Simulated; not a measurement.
# LuBi4O8BrClTm, PBE +U: a self-consistent calculation at fixed positions

Program: an electronic-structure code (development build), plane waves with its own PAW datasets. The cell is a stack of two films. It was generated, and needn't be a real material.

## Input

Lengths are in Å, energies in eV and positions fractional. Keys for the starting density, mixing and convergence are left out.

```yaml
crystal:
  lattice:
    - [3.816937, -0.033569, -0.007083]
    - [0.033569, -3.843269, -0.069771]
    - [-0.034506, 0.339916, 19.198579]
  atoms:
    - { symbol: Lu, position: [0.163732, 0.398692, 0.29646] }
    - { symbol: Bi, position: [0.701905, 0.778238, 0.173115] }
    - { symbol: Bi, position: [0.787624, 0.772103, 0.43384] }
    - { symbol: O, position: [0.164869, 0.859601, 0.22245] }
    - { symbol: O, position: [0.760708, 0.347214, 0.226184] }
    - { symbol: O, position: [0.259073, 0.830895, 0.376276] }
    - { symbol: O, position: [0.738196, 0.344282, 0.373116] }
    - { symbol: Br, position: [0.232422, 0.338228, 0.064859] }
    - { symbol: Cl, position: [0.207115, 0.616681, 0.782717] }
    - { symbol: Bi, position: [0.780421, 0.099899, 0.886572] }
    - { symbol: Bi, position: [0.727627, 0.125296, 0.685831] }
    - { symbol: O, position: [0.225685, 0.138089, 0.951357] }
    - { symbol: O, position: [0.767091, 0.620032, 0.950642] }
    - { symbol: O, position: [0.249909, 0.045051, 0.628153] }
    - { symbol: O, position: [0.735849, 0.540242, 0.61927] }
    - { symbol: Tm, position: [0.269356, 0.577098, 0.541319], spin: 2.0 }
kpoints:
  mp_grid: { grid: [5, 5, 1], shift: [0.5, 0.5, 0.0] }
magnetization:
  spin_polarized: true
scf:
  occupations: { method: cold, width: 0.0151 }
hamiltonian:
  pseudopotentials: { kind: paw }
  xc: pbe
  hubbard:
    sites: [{ species: Tm, l: f, u: 4.87, j: 0.78 }]
    projectors: all-electron-ortho-atomic
basis:
  ecutwfc: 420
```

## Result

- Free energy: -85630.8501 eV per cell, -5351.9281 eV per atom (its zero depends on the PAW datasets)
- Energy extrapolated to zero smearing: -85630.8499 eV per cell
- Valence electrons: 170
- k-points at the start of the run: 13
- Spin: collinear
- Total spin moment of the cell: about 0.0 μB

Electrons near each atom are the smooth valence density's integral over a sphere (radii in Å: Lu 1.40, Bi 1.40, O 0.95, Br 1.40, Cl 1.28, Tm 1.40). The spheres may overlap, only waves up to 11 Å⁻¹ are summed, and the values aren't ionic charges. The spin moments are the program's own, from other spheres that don't overlap.

| Atom | Electrons | Spin moment, μB |
|---|---|---|
| Lu 1 | 23.08 | 0.00 |
| Bi 2 | 13.02 | -0.01 |
| Bi 3 | 13.08 | 0.02 |
| O 4 | 5.77 | -0.02 |
| O 5 | 5.83 | -0.01 |
| O 6 | 5.67 | 0.03 |
| O 7 | 5.74 | 0.05 |
| Br 8 | 5.94 | -0.25 |
| Cl 9 | 6.20 | 0.00 |
| Bi 10 | 12.73 | 0.00 |
| Bi 11 | 12.77 | 0.00 |
| O 12 | 5.48 | -0.55 |
| O 13 | 5.41 | -0.59 |
| O 14 | 5.65 | 0.01 |
| O 15 | 5.67 | 0.03 |
| Tm 16 | 20.95 | 1.25 |

Eigenvalues of the Hubbard occupation matrices (spin up; spin down):

- Tm 16 4f: 0.99 0.99 1.00 1.00 1.00 1.00 1.00; 0.00 0.79 0.98 0.99 0.99 1.00 1.00

Long-wave Fourier components of the smooth valence density, as its integral over the cell times exp(-iG·r), in electrons:

| h k l | d, Å | Re | Im |
|---|---|---|---|
| 0 0 1 | 19.189 | -26.2 | -17.8 |
| 0 0 2 | 9.595 | -9.92 | 5.73 |
| 0 0 3 | 6.396 | 7.09 | 33.5 |
| 0 0 4 | 4.797 | -4.17 | 7.27 |
| 0 1 0 | 3.841 | -19.8 | 2.59 |
| 0 0 5 | 3.838 | -6.17 | 7.66 |
| 1 0 0 | 3.817 | 12.5 | -4.25 |
| 0 1 -1 | 3.792 | 15.3 | -31.1 |
| 1 0 -1 | 3.745 | 11.4 | 25.9 |
| 1 0 1 | 3.741 | -9.79 | 6.39 |
| 0 1 1 | 3.741 | 24.5 | 4.17 |
| 0 1 -2 | 3.611 | -11.7 | 15.9 |
| 1 0 -2 | 3.550 | -5.79 | -16.8 |
| 1 0 2 | 3.542 | -10.7 | 8.26 |

This state isn't known to be the ground state. An open f shell has many self-consistent states, and a run often ends in a higher one.
